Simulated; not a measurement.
# B3BiO6, a composed functional: a self-consistent calculation at fixed positions

Program: an electronic-structure code (development build), plane waves with its own PAW datasets. The cell is strained, with displaced atoms. It was generated, and needn't be a real material. It carries a charge of -2 e.

## Input

Lengths are in Å, energies in eV and positions fractional. Keys for the starting density, mixing and convergence are left out.

```yaml
crystal:
  lattice:
    - [3.530293, 2.480132, -0.006134]
    - [3.531649, -2.482066, -0.00277]
    - [1.746851, 0.003748, -6.2361]
  atoms:
    - { symbol: B, position: [0.709314, 0.285021, 0.505562] }
    - { symbol: B, position: [0.309229, 0.195413, 0.307246] }
    - { symbol: B, position: [0.810005, 0.693241, 0.692232] }
    - { symbol: Bi, position: [0.999955, 0.997473, 0.999704] }
    - { symbol: O, position: [0.399395, 0.308318, 0.446855] }
    - { symbol: O, position: [0.696251, 0.595856, 0.551052] }
    - { symbol: O, position: [0.50221, 0.081296, 0.125285] }
    - { symbol: O, position: [0.918759, 0.50219, 0.875333] }
    - { symbol: O, position: [0.797005, 0.025383, 0.677721] }
    - { symbol: O, position: [0.977955, 0.2041, 0.319094] }
kpoints:
  mp_grid: { grid: [3, 3, 2], shift: [0, 0, 0] }
magnetization:
  spin_polarized: false
scf:
  occupations: { method: fermi_dirac }
hamiltonian:
  pseudopotentials: { kind: paw }
  xc:
    exchange: pbe
    correlation: pbe
    exx: { coeff: 0.335, omega: 0.324 }
total_charge: -2
basis:
  ecutwfc: 420
```

## Result

The hybrid ran on the mesh above. Its free energy and density were then corrected to a 5×5×3 mesh, by adding the change that a PBE run showed between the two meshes.

- Free energy: -16257.9522 eV per cell, -1625.7952 eV per atom (its zero depends on the PAW datasets)
- Valence electrons: 62
- k-points at the start of the run: 10
- Spin: not polarised

Electrons near each atom are the smooth valence density's integral over a sphere (radii in Å: B 1.15, Bi 1.40, O 0.95). The spheres may overlap, only waves up to 11 Å⁻¹ are summed, and the values aren't ionic charges.

| Atom | Electrons |
|---|---|
| B 1 | 5.58 |
| B 2 | 5.69 |
| B 3 | 5.57 |
| Bi 4 | 13.19 |
| O 5 | 6.18 |
| O 6 | 6.16 |
| O 7 | 6.02 |
| O 8 | 6.01 |
| O 9 | 6.15 |
| O 10 | 6.10 |

Long-wave Fourier components of the smooth valence density, as the integral over the cell of the density times exp(-iG·r), in electrons:

| h k l | d, Å | Re | Im |
|---|---|---|---|
| 0 0 1 | 6.234 | 1.11 | -0.06 |
| 0 1 0 | 4.010 | 9.66 | -11.4 |
| 1 0 0 | 4.006 | 9.93 | 11.4 |
| 1 0 1 | 3.647 | 1.70 | 1.26 |
| 0 1 1 | 3.646 | 1.87 | -0.84 |
| 1 1 0 | 3.399 | 0.58 | 0.31 |
| 1 1 1 | 3.396 | 1.97 | 0.26 |
| 0 1 -1 | 3.152 | 20.1 | 8.33 |
| 1 0 -1 | 3.148 | 20.1 | -8.19 |
| 0 0 2 | 3.117 | 8.68 | -0.08 |
| 1 1 -1 | 2.693 | 3.04 | 0.00 |
| 1 1 2 | 2.689 | 10.5 | -0.07 |
| 1 0 2 | 2.678 | 5.30 | 7.76 |
| 0 1 2 | 2.675 | 4.80 | -7.60 |

This state isn't known to be the ground state.
